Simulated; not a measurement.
# SmB6, PBE: a self-consistent calculation at fixed positions

Program: an electronic-structure code (development build), plane waves with its own PAW datasets. The cell matches entry 2104765 of the Crystallography Open Database, at 1.047 times its volume per atom.

## Input

Lengths are in Å, energies in eV and positions fractional. Keys for the starting density, mixing and convergence are left out.

```yaml
crystal:
  lattice:
    - [4.19898204, 0.0, 0.0]
    - [0.0, 4.19898204, 0.0]
    - [0.0, 0.0, 4.19898204]
  atoms:
    - { symbol: Sm, position: [0.5, 0.5, 0.5], spin: 5.0 }
    - { symbol: B, position: [0.0, 0.0, 0.29823], spin: 0.0 }
    - { symbol: B, position: [0.0, 0.0, 0.70177], spin: 0.0 }
    - { symbol: B, position: [0.29823, 0.0, 0.0], spin: 0.0 }
    - { symbol: B, position: [0.70177, 0.0, 0.0], spin: 0.0 }
    - { symbol: B, position: [0.0, 0.29823, 0.0], spin: 0.0 }
    - { symbol: B, position: [0.0, 0.70177, 0.0], spin: 0.0 }
kpoints:
  mp_grid: { grid: [4, 4, 4], shift: [0.0, 0.0, 0.0] }
magnetization:
  spin_polarized: true
scf:
  occupations: { method: gaussian, width: 0.2667 }
hamiltonian:
  pseudopotentials: { kind: paw }
  xc: pbe
basis:
  ecutwfc: 420
```

## Result

- Free energy: -9183.5315 eV per cell, -1311.9331 eV per atom (its zero depends on the PAW datasets)
- Energy extrapolated to zero smearing: -9183.4132 eV per cell
- Valence electrons: 34
- k-points at the start of the run: 36 (the crystal's symmetry wasn't imposed)
- Spin: collinear
- Total spin moment of the cell: about 5.8 μB

Electrons near each atom are the smooth valence density's integral over a sphere (radii in Å: Sm 1.40, B 1.15). The spheres may overlap, only waves up to 11 Å⁻¹ are summed, and the values aren't ionic charges. The spin moments are the program's own, from other spheres that don't overlap.

| Atom | Electrons | Spin moment, μB |
|---|---|---|
| Sm 1 | 13.67 | 5.61 |
| B 2 | 3.50 | 0.00 |
| B 3 | 3.50 | 0.00 |
| B 4 | 3.50 | 0.00 |
| B 5 | 3.50 | 0.00 |
| B 6 | 3.50 | 0.00 |
| B 7 | 3.50 | 0.00 |

Long-wave Fourier components of the smooth valence density, as its integral over the cell times exp(-iG·r), in electrons:

| h k l | d, Å | Re | Im |
|---|---|---|---|
| 0 0 1 | 4.199 | -4.25 | 0.00 |
| 0 1 0 | 4.199 | -4.25 | 0.00 |
| 1 0 0 | 4.199 | -4.25 | 0.00 |
| 0 1 1 | 2.969 | 9.75 | 0.00 |
| 0 1 -1 | 2.969 | 9.75 | 0.00 |
| 1 0 1 | 2.969 | 9.75 | 0.00 |
| 1 0 -1 | 2.969 | 9.75 | 0.00 |
| 1 1 0 | 2.969 | 9.75 | 0.00 |
| 1 -1 0 | 2.969 | 9.75 | 0.00 |
| 1 1 1 | 2.424 | -8.73 | 0.00 |
| 1 1 -1 | 2.424 | -8.73 | 0.00 |
| 1 -1 1 | 2.424 | -8.73 | 0.00 |
| 1 -1 -1 | 2.424 | -8.73 | 0.00 |
| 0 0 2 | 2.099 | 7.13 | 0.00 |

This state isn't known to be the ground state. An open f shell has many self-consistent states, and a run often ends in a higher one.
